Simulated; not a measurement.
# Na2O2Hg, r2SCAN: a self-consistent calculation at fixed positions

Program: an electronic-structure code (development build), plane waves with its own PAW datasets. The cell is a known structure type with other elements put in, at an estimated volume, with no exact symmetry. It was generated, and needn't be a real material.

## Input

Lengths are in Å, energies in eV and positions fractional. Keys for the starting density, mixing and convergence are left out.

```yaml
crystal:
  lattice:
    - [-0.03376508, 3.55113493, -0.01320765]
    - [3.34920931, -0.03376508, -0.03549373]
    - [1.72687868, 1.78441974, -6.6184041]
  atoms:
    - { symbol: Na, position: [0.321511, 0.316608, 0.350378] }
    - { symbol: Na, position: [0.670914, 0.691657, 0.644649] }
    - { symbol: O, position: [0.136405, 0.163113, 0.707042] }
    - { symbol: O, position: [0.866016, 0.887394, 0.292907] }
    - { symbol: Hg, position: [0.002096, 0.007861, 0.00831] }
kpoints:
  mp_grid: { grid: [5, 6, 3], shift: [0.0, 0.5, 0.5] }
magnetization:
  spin_polarized: false
scf:
  occupations: { method: fermi_dirac }
  lower_state_search: "off"
hamiltonian:
  pseudopotentials: { kind: paw }
  xc: r2scan
basis:
  ecutwfc: 500
```

## Result

- Free energy: -17942.8716 eV per cell, -3588.5743 eV per atom (its zero depends on the PAW datasets)
- Energy extrapolated to zero smearing: -17942.8716 eV per cell
- Valence electrons: 50
- k-points at the start of the run: 45
- Spin: not polarised

Electrons near each atom are the smooth valence density's integral over a sphere (radii in Å: Na 1.40, O 0.95, Hg 1.40). The spheres may overlap, only waves up to 11 Å⁻¹ are summed, and the values aren't ionic charges.

| Atom | Electrons |
|---|---|
| Na 1 | 8.37 |
| Na 2 | 8.36 |
| O 3 | 5.64 |
| O 4 | 5.71 |
| Hg 5 | 19.01 |

Long-wave Fourier components of the smooth valence density, as the integral over the cell of the density times exp(-iG·r), in electrons:

| h k l | d, Å | Re | Im |
|---|---|---|---|
| 0 0 1 | 6.593 | 4.74 | -1.05 |
| 1 0 1 | 3.435 | 13.0 | -1.18 |
| 1 0 0 | 3.422 | 13.9 | -0.38 |
| 0 0 2 | 3.296 | 1.11 | -1.52 |
| 0 1 1 | 3.262 | 11.5 | -2.13 |
| 0 1 0 | 3.229 | 14.0 | -1.48 |
| 1 0 2 | 2.773 | 16.0 | -0.61 |
| 1 0 -1 | 2.751 | 16.5 | 0.61 |
| 0 1 2 | 2.691 | 16.0 | -0.41 |
| 0 1 -1 | 2.637 | 15.9 | 0.71 |
| 1 -1 0 | 2.460 | 29.8 | 2.11 |
| 1 1 1 | 2.412 | 29.2 | -2.21 |
| 1 -1 -1 | 2.313 | 1.36 | 0.37 |
| 1 -1 1 | 2.297 | -0.36 | -0.98 |

This state isn't known to be the ground state.
